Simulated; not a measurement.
# TbSbBa2O6, PBE +U: a self-consistent calculation at fixed positions

Program: an electronic-structure code (development build), plane waves with its own PAW datasets. The cell is a known structure type with other elements put in, at an estimated volume. It was generated, and needn't be a real material.

## Input

Lengths are in Å, energies in eV and positions fractional. Keys for the starting density, mixing and convergence are left out.

```yaml
crystal:
  lattice:
    - [0.0, 4.34777622, 4.34777622]
    - [4.34777622, 0.0, 4.34777622]
    - [4.34777622, 4.34777622, 0.0]
  atoms:
    - { symbol: Tb, position: [0.0, 0.0, 0.0], spin: 6.0 }
    - { symbol: Sb, position: [0.5, 0.5, 0.5] }
    - { symbol: Ba, position: [0.25, 0.25, 0.25] }
    - { symbol: Ba, position: [0.75, 0.75, 0.75] }
    - { symbol: O, position: [0.727702612, 0.272297388, 0.272297388] }
    - { symbol: O, position: [0.272297388, 0.727702612, 0.727702612] }
    - { symbol: O, position: [0.272297388, 0.727702612, 0.272297388] }
    - { symbol: O, position: [0.727702612, 0.272297388, 0.727702612] }
    - { symbol: O, position: [0.272297388, 0.272297388, 0.727702612] }
    - { symbol: O, position: [0.727702612, 0.727702612, 0.272297388] }
kpoints:
  mp_grid: { grid: [4, 4, 4], shift: [0.0, 0.0, 0.0] }
magnetization:
  spin_polarized: true
scf:
  occupations: { method: fermi_dirac }
hamiltonian:
  pseudopotentials: { kind: paw }
  xc: pbe
  hubbard:
    sites: [{ species: Tb, l: f, u_eff: 3.2 }]
    projectors: all-electron-ortho-atomic
basis:
  ecutwfc: 420
```

## Result

- Free energy: -31742.5879 eV per cell, -3174.2588 eV per atom (its zero depends on the PAW datasets)
- Energy extrapolated to zero smearing: -31742.5879 eV per cell
- Valence electrons: 90
- k-points at the start of the run: 8
- Spin: collinear
- Total spin moment of the cell: about 6.0 μB

Electrons near each atom are the smooth valence density's integral over a sphere (radii in Å: Tb 1.40, Sb 1.40, Ba 1.40, O 0.95). The spheres may overlap, only waves up to 11 Å⁻¹ are summed, and the values aren't ionic charges. The spin moments are the program's own, from other spheres that don't overlap.

| Atom | Electrons | Spin moment, μB |
|---|---|---|
| Tb 1 | 16.69 | 5.89 |
| Sb 2 | 14.02 | 0.00 |
| Ba 3 | 7.33 | 0.00 |
| Ba 4 | 7.33 | 0.00 |
| O 5 | 5.69 | 0.00 |
| O 6 | 5.69 | 0.00 |
| O 7 | 5.69 | 0.00 |
| O 8 | 5.69 | 0.00 |
| O 9 | 5.69 | 0.00 |
| O 10 | 5.69 | 0.00 |

Eigenvalues of the Hubbard occupation matrices (spin up; spin down):

- Tb 1 4f: 1.00 1.00 1.00 1.00 1.00 1.00 1.00; 0.01 0.01 0.01 0.02 0.02 0.02 1.00

Long-wave Fourier components of the smooth valence density, as its integral over the cell times exp(-iG·r), in electrons:

| h k l | d, Å | Re | Im |
|---|---|---|---|
| 0 0 1 | 5.020 | -1.19 | 0.00 |
| 0 1 0 | 5.020 | -1.19 | 0.00 |
| 1 0 0 | 5.020 | -1.19 | 0.00 |
| 1 1 1 | 5.020 | -1.19 | 0.00 |
| 0 1 1 | 4.348 | 25.2 | 0.00 |
| 1 0 1 | 4.348 | 25.2 | 0.00 |
| 1 1 0 | 4.348 | 25.2 | 0.00 |
| 0 1 -1 | 3.074 | 19.1 | 0.00 |
| 1 0 -1 | 3.074 | 19.1 | 0.00 |
| 1 1 2 | 3.074 | 19.1 | 0.00 |
| 1 2 1 | 3.074 | 19.1 | 0.00 |
| 1 -1 0 | 3.074 | 19.1 | 0.00 |
| 2 1 1 | 3.074 | 19.1 | 0.00 |
| 1 2 2 | 2.622 | 3.57 | 0.00 |

This state isn't known to be the ground state. An open f shell has many self-consistent states, and a run often ends in a higher one.
